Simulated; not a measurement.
# Nd2Na2S4, r2SCAN +U: a self-consistent calculation at fixed positions

Program: an electronic-structure code (development build), plane waves with its own PAW datasets. The cell is a known structure type with other elements put in, at an estimated volume. It was generated, and needn't be a real material.

## Input

Lengths are in Å, energies in eV and positions fractional. Keys for the starting density, mixing and convergence are left out.

```yaml
crystal:
  lattice:
    - [8.02351638, 0.0, 0.0]
    - [-2.00587859, 3.47428684, 0.0]
    - [-2.00587859, 1.15809595, 6.70820732]
  atoms:
    - { symbol: Nd, position: [0.25, 0.5, 0.5], spin: 3.0 }
    - { symbol: Nd, position: [0.75, 0.5, 0.5], spin: -3.0 }
    - { symbol: Na, position: [0.0, 0.0, 0.0] }
    - { symbol: Na, position: [0.5, 0.0, 0.0] }
    - { symbol: S, position: [0.1213, 0.7574, 0.7278] }
    - { symbol: S, position: [0.6213, 0.7574, 0.7278] }
    - { symbol: S, position: [0.3787, 0.2426, 0.2722] }
    - { symbol: S, position: [0.8787, 0.2426, 0.2722] }
kpoints:
  mp_grid: { grid: [3, 5, 3], shift: [0.0, 0.0, 0.0] }
magnetization:
  spin_polarized: true
scf:
  occupations: { method: fermi_dirac }
hamiltonian:
  pseudopotentials: { kind: paw }
  xc: r2scan
  hubbard:
    projectors: all-electron-ortho-atomic
    sites: [{ species: Nd, l: f, u_eff: 7.07 }]
basis:
  ecutwfc: 500
```

## Result

- Free energy: -21306.6452 eV per cell, -2663.3306 eV per atom (its zero depends on the PAW datasets)
- Energy extrapolated to zero smearing: -21306.6452 eV per cell
- Valence electrons: 70
- k-points at the start of the run: 23
- Spin: collinear
- Total spin moment of the cell: about 0.0 μB

Electrons near each atom are the smooth valence density's integral over a sphere (radii in Å: Nd 1.40, Na 1.40, S 1.32). The spheres may overlap, only waves up to 11 Å⁻¹ are summed, and the values aren't ionic charges. The spin moments are the program's own, from other spheres that don't overlap.

| Atom | Electrons | Spin moment, μB |
|---|---|---|
| Nd 1 | 11.46 | 2.98 |
| Nd 2 | 11.46 | -2.98 |
| Na 3 | 8.23 | 0.00 |
| Na 4 | 8.23 | 0.00 |
| S 5 | 5.45 | -0.01 |
| S 6 | 5.45 | 0.01 |
| S 7 | 5.45 | -0.01 |
| S 8 | 5.45 | 0.01 |

Long-wave Fourier components of the smooth valence density, as its integral over the cell times exp(-iG·r), in electrons:

| h k l | d, Å | Re | Im |
|---|---|---|---|
| 0 0 1 | 6.708 | -9.56 | 0.00 |
| 2 -1 -1 | 3.424 | -0.39 | 0.00 |
| 0 1 0 | 3.424 | -0.39 | 0.00 |
| 2 0 0 | 3.424 | -0.39 | 0.00 |
| 0 0 2 | 3.354 | 16.3 | 0.00 |
| 0 1 1 | 3.284 | 15.7 | 0.00 |
| 2 -1 0 | 3.284 | 15.7 | 0.00 |
| 2 0 -1 | 3.284 | 15.7 | 0.00 |
| 0 1 -1 | 2.859 | 35.0 | 0.00 |
| 2 -1 -2 | 2.859 | 35.0 | 0.00 |
| 2 0 1 | 2.859 | 35.0 | 0.00 |
| 2 -1 1 | 2.630 | 3.76 | 0.00 |
| 0 1 2 | 2.630 | 3.76 | 0.00 |
| 2 0 -2 | 2.630 | 3.76 | 0.00 |

This state isn't known to be the ground state. An open f shell has many self-consistent states, and a run often ends in a higher one.
